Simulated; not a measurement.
# Au2Tl2Cl8, PBE: a self-consistent calculation at fixed positions

Program: an electronic-structure code (development build), plane waves with its own PAW datasets. The cell is strained, with displaced atoms. It was generated, and needn't be a real material.

## Input

Lengths are in Å, energies in eV and positions fractional. Keys for the starting density, mixing and convergence are left out.

```yaml
crystal:
  lattice:
    - [-0.074928, 5.863935, -0.008499]
    - [6.219846, -3.011063, 0.009955]
    - [2.029895, -0.01227, -9.442851]
  atoms:
    - { symbol: Au, position: [0.011638, 0.499492, 0.490234] }
    - { symbol: Au, position: [0.507601, 0.504019, 0.009983] }
    - { symbol: Tl, position: [0.248889, 0.013348, 0.747415] }
    - { symbol: Tl, position: [0.765442, 0.001846, 0.2538] }
    - { symbol: Cl, position: [0.798039, 0.121704, 0.576056] }
    - { symbol: Cl, position: [0.671155, 0.877456, 0.923826] }
    - { symbol: Cl, position: [0.197615, 0.872905, 0.437225] }
    - { symbol: Cl, position: [0.325603, 0.133111, 0.066323] }
    - { symbol: Cl, position: [0.727538, 0.539057, 0.653678] }
    - { symbol: Cl, position: [0.184848, 0.46949, 0.861142] }
    - { symbol: Cl, position: [0.278594, 0.461695, 0.352051] }
    - { symbol: Cl, position: [0.804478, 0.538779, 0.144416] }
kpoints:
  mp_grid: { grid: [4, 3, 2], shift: [0.0, 0.5, 0.5] }
magnetization:
  spin_polarized: false
scf:
  occupations: { method: fermi_dirac }
  lower_state_search: "off"
hamiltonian:
  pseudopotentials: { kind: paw }
  xc: pbe
basis:
  ecutwfc: 420
```

## Result

- Free energy: -57829.5437 eV per cell, -4819.1286 eV per atom (its zero depends on the PAW datasets)
- Energy extrapolated to zero smearing: -57829.5434 eV per cell
- Valence electrons: 120
- k-points at the start of the run: 12
- Spin: not polarised

Electrons near each atom are the smooth valence density's integral over a sphere (radii in Å: Au 1.40, Tl 1.40, Cl 1.28). The spheres may overlap, only waves up to 11 Å⁻¹ are summed, and the values aren't ionic charges.

| Atom | Electrons |
|---|---|
| Au 1 | 18.04 |
| Au 2 | 18.21 |
| Tl 3 | 11.09 |
| Tl 4 | 11.08 |
| Cl 5 | 6.21 |
| Cl 6 | 6.22 |
| Cl 7 | 6.25 |
| Cl 8 | 6.26 |
| Cl 9 | 6.14 |
| Cl 10 | 6.20 |
| Cl 11 | 6.29 |
| Cl 12 | 6.38 |

Long-wave Fourier components of the smooth valence density, as its integral over the cell times exp(-iG·r), in electrons:

| h k l | d, Å | Re | Im |
|---|---|---|---|
| 0 0 1 | 9.445 | 0.08 | -1.31 |
| 0 1 0 | 6.044 | -18.0 | -0.46 |
| 0 1 1 | 5.657 | -0.86 | 2.63 |
| 1 -1 0 | 5.329 | 2.96 | 0.85 |
| 1 0 0 | 5.223 | 1.63 | -0.28 |
| 1 -1 -1 | 4.830 | 23.5 | -0.65 |
| 1 0 1 | 4.762 | -24.2 | 1.20 |
| 0 0 2 | 4.722 | 18.7 | 0.14 |
| 0 1 -1 | 4.667 | -1.35 | -2.40 |
| 1 -1 1 | 4.473 | 43.7 | -2.14 |
| 1 0 -1 | 4.400 | -43.0 | 2.30 |
| 0 1 2 | 4.168 | -39.3 | 0.93 |
| 1 -1 -2 | 3.703 | 14.6 | 4.25 |
| 1 0 2 | 3.677 | 14.3 | 1.46 |

This state isn't known to be the ground state.
